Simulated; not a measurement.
# RbNbO3, HSE06: a self-consistent calculation at fixed positions

Program: an electronic-structure code (development build), plane waves with its own PAW datasets. The cell is strained, with displaced atoms. It was generated, and needn't be a real material.

## Input

Lengths are in Å, energies in eV and positions fractional. Keys for the starting density, mixing and convergence are left out.

```yaml
crystal:
  lattice:
    - [-3.946151, 0.005163, 0.023191]
    - [-0.013269, -2.930577, 2.97018]
    - [-0.0208, 2.921643, 2.96131]
  atoms:
    - { symbol: Rb, position: [0.022988, 0.994286, 0.995562] }
    - { symbol: Nb, position: [0.514826, 0.500106, 0.497884] }
    - { symbol: O, position: [0.062031, 0.435554, 0.454648] }
    - { symbol: O, position: [0.421837, 0.992799, 0.461428] }
    - { symbol: O, position: [0.511586, 0.460589, 0.97912] }
kpoints:
  mp_grid: { grid: [3, 3, 3], shift: [0, 0, 0] }
magnetization:
  spin_polarized: false
scf:
  occupations: { method: fermi_dirac }
hamiltonian:
  pseudopotentials: { kind: paw }
  xc: hse06
basis:
  ecutwfc: 420
```

## Result

The hybrid ran on the mesh above. Its free energy and density were then corrected to a 5×4×4 mesh, by adding the change that a PBE run showed between the two meshes.

- Free energy: -9529.0588 eV per cell, -1905.8118 eV per atom (its zero depends on the PAW datasets)
- Valence electrons: 40
- k-points at the start of the run: 14
- Spin: not polarised

Electrons near each atom are the smooth valence density's integral over a sphere (radii in Å: Rb 1.40, Nb 1.40, O 0.95). The spheres may overlap, only waves up to 11 Å⁻¹ are summed, and the values aren't ionic charges.

| Atom | Electrons |
|---|---|
| Rb 1 | 7.59 |
| Nb 2 | 11.63 |
| O 3 | 5.82 |
| O 4 | 5.70 |
| O 5 | 5.72 |

Long-wave Fourier components of the smooth valence density, as the integral over the cell of the density times exp(-iG·r), in electrons:

| h k l | d, Å | Re | Im |
|---|---|---|---|
| 0 1 0 | 4.172 | -7.43 | -2.89 |
| 0 0 1 | 4.159 | -7.69 | -1.98 |
| 1 0 0 | 3.946 | -7.72 | -4.13 |
| 0 1 1 | 2.966 | 5.52 | 0.22 |
| 0 1 -1 | 2.926 | 5.98 | 0.84 |
| 1 0 1 | 2.877 | 4.65 | 2.24 |
| 1 1 0 | 2.876 | 6.28 | -2.52 |
| 1 -1 0 | 2.858 | 7.12 | -1.35 |
| 1 0 -1 | 2.849 | 6.53 | 3.46 |
| 1 1 1 | 2.384 | 7.80 | 5.04 |
| 1 -1 -1 | 2.358 | 6.63 | -4.29 |
| 1 -1 1 | 2.353 | 7.69 | -0.21 |
| 1 1 -1 | 2.347 | 8.72 | 0.34 |
| 0 2 0 | 2.086 | 14.4 | 4.35 |

This state isn't known to be the ground state.
